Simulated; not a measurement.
# Cd2C4Ir4, r2SCAN: a self-consistent calculation at fixed positions

Program: an electronic-structure code (development build), plane waves with its own PAW datasets. The cell is a known structure type with other elements put in, at an estimated volume. It was generated, and needn't be a real material.

## Input

Lengths are in Å, energies in eV and positions fractional. Keys for the starting density, mixing and convergence are left out.

```yaml
crystal:
  lattice:
    - [6.38358919, 0.0, 0.0]
    - [0.0, 6.38358919, 0.0]
    - [0.0, 0.0, 3.21636358]
  atoms:
    - { symbol: Cd, position: [0.0, 0.0, 0.0] }
    - { symbol: Cd, position: [0.5, 0.5, 0.0] }
    - { symbol: C, position: [0.17621, 0.67621, 0.5] }
    - { symbol: C, position: [0.32379, 0.17621, 0.5] }
    - { symbol: C, position: [0.82379, 0.32379, 0.5] }
    - { symbol: C, position: [0.67621, 0.82379, 0.5] }
    - { symbol: Ir, position: [0.3815, 0.8815, 0.0] }
    - { symbol: Ir, position: [0.1185, 0.3815, 0.0] }
    - { symbol: Ir, position: [0.6185, 0.1185, 0.0] }
    - { symbol: Ir, position: [0.8815, 0.6185, 0.0] }
kpoints:
  mp_grid: { grid: [3, 3, 6], shift: [0.5, 0.5, 0.0] }
magnetization:
  spin_polarized: false
scf:
  occupations: { method: fermi_dirac }
  lower_state_search: "off"
hamiltonian:
  pseudopotentials: { kind: paw }
  xc: r2scan
basis:
  ecutwfc: 500
```

## Result

- Free energy: -65315.9724 eV per cell, -6531.5972 eV per atom (its zero depends on the PAW datasets)
- Energy extrapolated to zero smearing: -65315.8754 eV per cell
- Valence electrons: 124
- k-points at the start of the run: 12
- Spin: not polarised

Electrons near each atom are the smooth valence density's integral over a sphere (radii in Å: Cd 1.40, C 1.06, Ir 1.40). The spheres may overlap, only waves up to 11 Å⁻¹ are summed, and the values aren't ionic charges.

| Atom | Electrons |
|---|---|
| Cd 1 | 19.12 |
| Cd 2 | 19.12 |
| C 3 | 3.37 |
| C 4 | 3.37 |
| C 5 | 3.37 |
| C 6 | 3.37 |
| Ir 7 | 16.38 |
| Ir 8 | 16.38 |
| Ir 9 | 16.38 |
| Ir 10 | 16.38 |

Long-wave Fourier components of the smooth valence density, as its integral over the cell times exp(-iG·r), in electrons:

| h k l | d, Å | Re | Im |
|---|---|---|---|
| 1 1 0 | 4.514 | 1.86 | 0.00 |
| 1 -1 0 | 4.514 | 1.86 | 0.00 |
| 0 0 1 | 3.216 | 60.9 | 0.00 |
| 0 2 0 | 3.192 | 25.6 | 0.00 |
| 2 0 0 | 3.192 | 25.6 | 0.00 |
| 1 2 0 | 2.855 | 19.4 | 0.00 |
| 1 -2 0 | 2.855 | -19.4 | 0.00 |
| 2 1 0 | 2.855 | -19.4 | 0.00 |
| 2 -1 0 | 2.855 | 19.4 | 0.00 |
| 1 1 1 | 2.619 | 7.33 | 0.00 |
| 1 1 -1 | 2.619 | 7.33 | 0.00 |
| 1 -1 1 | 2.619 | 7.33 | 0.00 |
| 1 -1 -1 | 2.619 | 7.33 | 0.00 |
| 0 2 1 | 2.266 | 27.3 | 0.00 |

This state isn't known to be the ground state.
